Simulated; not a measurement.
# S4Nb2Sn2, r2SCAN with spin-orbit coupling: a self-consistent calculation at fixed positions

Program: an electronic-structure code (development build), plane waves with its own PAW datasets. The cell matches entry 1524323 of the Crystallography Open Database, at 0.975 times its volume per atom.

## Input

Lengths are in Å, energies in eV and positions fractional. Keys for the starting density, mixing and convergence are left out.

```yaml
crystal:
  lattice:
    - [3.295668, 0.0, 0.0]
    - [-1.647834, 2.854134, 0.0]
    - [0.0, 0.0, 17.221947]
  atoms:
    - { symbol: S, position: [0.0, 0.0, 0.16] }
    - { symbol: S, position: [0.0, 0.0, 0.66] }
    - { symbol: S, position: [0.0, 0.0, 0.34] }
    - { symbol: S, position: [0.0, 0.0, 0.84] }
    - { symbol: Nb, position: [0.3333, 0.6667, 0.25], spin: 1, spin_axis: [0.0, 0.0, 1.0] }
    - { symbol: Nb, position: [0.6666, 0.3333, 0.75], spin: 1, spin_axis: [0.0, 0.0, 1.0] }
    - { symbol: Sn, position: [0.0, 0.0, 0.0] }
    - { symbol: Sn, position: [0.0, 0.0, 0.5] }
kpoints:
  mp_grid: { grid: [6, 6, 1], shift: [0.0, 0.0, 0.0] }
magnetization:
  noncollinear: true
  spin_orbit: true
scf:
  occupations: { method: fermi_dirac, width: 0.0425 }
hamiltonian:
  pseudopotentials: { kind: paw_fr }
  xc: r2scan
basis:
  ecutwfc: 500
```

## Result

- Free energy: -24803.3477 eV per cell, -3100.4185 eV per atom (its zero depends on the PAW datasets)
- Energy extrapolated to zero smearing: -24803.3379 eV per cell
- Valence electrons: 78
- k-points at the start of the run: 21
- Spin: spinor wavefunctions, with every site's spin moment under 0.01 μB

Electrons near each atom are the smooth valence density's integral over a sphere (radii in Å: S 1.32, Nb 1.40, Sn 1.40). The spheres may overlap, only waves up to 11 Å⁻¹ are summed, and the values aren't ionic charges.

| Atom | Electrons |
|---|---|
| S 1 | 5.57 |
| S 2 | 5.57 |
| S 3 | 5.57 |
| S 4 | 5.57 |
| Nb 5 | 11.57 |
| Nb 6 | 11.57 |
| Sn 7 | 12.10 |
| Sn 8 | 12.10 |

Long-wave Fourier components of the smooth valence density, as its integral over the cell times exp(-iG·r), in electrons:

| h k l | d, Å | Re | Im |
|---|---|---|---|
| 0 0 2 | 8.611 | -7.23 | 0.00 |
| 0 0 4 | 4.306 | 28.8 | 0.00 |
| 0 0 6 | 2.870 | 12.5 | 0.00 |
| 0 1 0 | 2.854 | 18.7 | 0.00 |
| 1 0 0 | 2.854 | 18.7 | 0.00 |
| 1 -1 0 | 2.854 | 18.7 | 0.00 |
| 0 1 1 | 2.816 | 10.9 | 0.00 |
| 0 1 -1 | 2.816 | -10.9 | 0.00 |
| 1 0 1 | 2.816 | -10.9 | 0.00 |
| 1 0 -1 | 2.816 | 10.9 | 0.00 |
| 1 -1 1 | 2.816 | 10.9 | 0.00 |
| 1 -1 -1 | 2.816 | -10.9 | 0.00 |
| 0 1 2 | 2.709 | 17.0 | 0.00 |
| 0 1 -2 | 2.709 | 17.0 | 0.00 |

This state isn't known to be the ground state.
